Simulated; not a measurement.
# Tb2Rh2In10, PBE: a self-consistent calculation at fixed positions

Program: an electronic-structure code (development build), plane waves with its own PAW datasets. The cell is strained, with displaced atoms. It was generated, and needn't be a real material.

## Input

Lengths are in Å, energies in eV and positions fractional. Keys for the starting density, mixing and convergence are left out.

```yaml
crystal:
  lattice:
    - [4.494657, -0.068392, -7.761956]
    - [0.011655, 4.637216, 0.049512]
    - [4.780171, 0.091702, 7.938555]
  atoms:
    - { symbol: Tb, position: [0.01708, 0.992226, 0.987404] }
    - { symbol: Tb, position: [0.504162, 0.968251, 0.477008] }
    - { symbol: Rh, position: [0.260515, 0.927702, 0.770873] }
    - { symbol: Rh, position: [0.748927, 0.023353, 0.261698] }
    - { symbol: In, position: [0.260896, 0.471412, 0.265111] }
    - { symbol: In, position: [0.722976, 0.479775, 0.745764] }
    - { symbol: In, position: [0.339493, 0.507615, 0.634892] }
    - { symbol: In, position: [0.8299, 0.522155, 0.127871] }
    - { symbol: In, position: [0.080883, 0.006246, 0.404002] }
    - { symbol: In, position: [0.608152, 0.958414, 0.889687] }
    - { symbol: In, position: [0.171242, 0.465467, 0.848809] }
    - { symbol: In, position: [0.650321, 0.523271, 0.345802] }
    - { symbol: In, position: [0.400643, 0.97516, 0.074917] }
    - { symbol: In, position: [0.916187, 0.944689, 0.615438] }
kpoints:
  mp_grid: { grid: [3, 4, 3], shift: [0.5, 0.5, 0.0] }
magnetization:
  spin_polarized: false
scf:
  occupations: { method: fermi_dirac }
  lower_state_search: "off"
hamiltonian:
  pseudopotentials: { kind: paw }
  xc: pbe
basis:
  ecutwfc: 420
```

## Result

- Free energy: -88666.4525 eV per cell, -6333.3180 eV per atom (its zero depends on the PAW datasets)
- Energy extrapolated to zero smearing: -88665.5703 eV per cell
- Valence electrons: 202
- k-points at the start of the run: 18
- Spin: not polarised

Electrons near each atom are the smooth valence density's integral over a sphere (radii in Å: Tb 1.40, Rh 1.40, In 1.40). The spheres may overlap, only waves up to 11 Å⁻¹ are summed, and the values aren't ionic charges.

| Atom | Electrons |
|---|---|
| Tb 1 | 16.87 |
| Tb 2 | 16.90 |
| Rh 3 | 16.46 |
| Rh 4 | 16.25 |
| In 5 | 11.46 |
| In 6 | 11.47 |
| In 7 | 11.50 |
| In 8 | 11.44 |
| In 9 | 11.46 |
| In 10 | 11.49 |
| In 11 | 11.59 |
| In 12 | 11.53 |
| In 13 | 11.60 |
| In 14 | 11.51 |

Long-wave Fourier components of the smooth valence density, as the integral over the cell of the density times exp(-iG·r), in electrons:

| h k l | d, Å | Re | Im |
|---|---|---|---|
| 0 0 1 | 8.114 | 1.22 | 2.37 |
| 1 0 0 | 7.854 | -4.23 | -1.27 |
| 1 0 -1 | 7.845 | -6.54 | -5.19 |
| 0 1 0 | 4.636 | 35.5 | 13.1 |
| 1 0 1 | 4.635 | 37.5 | -0.08 |
| 1 0 -2 | 4.629 | -1.21 | -0.14 |
| 2 0 -1 | 4.484 | -6.69 | 1.03 |
| 0 0 2 | 4.057 | -13.2 | 13.0 |
| 0 1 1 | 4.051 | -4.96 | -1.54 |
| 1 -1 -1 | 4.028 | -17.3 | -3.26 |
| 1 -1 0 | 4.004 | 3.24 | 4.75 |
| 0 1 -1 | 4.000 | 10.2 | -1.01 |
| 1 1 0 | 3.981 | 5.42 | -3.57 |
| 1 1 -1 | 3.956 | -14.9 | -13.8 |

This state isn't known to be the ground state. Spin polarisation was switched off, and a magnetic state may lie much lower.
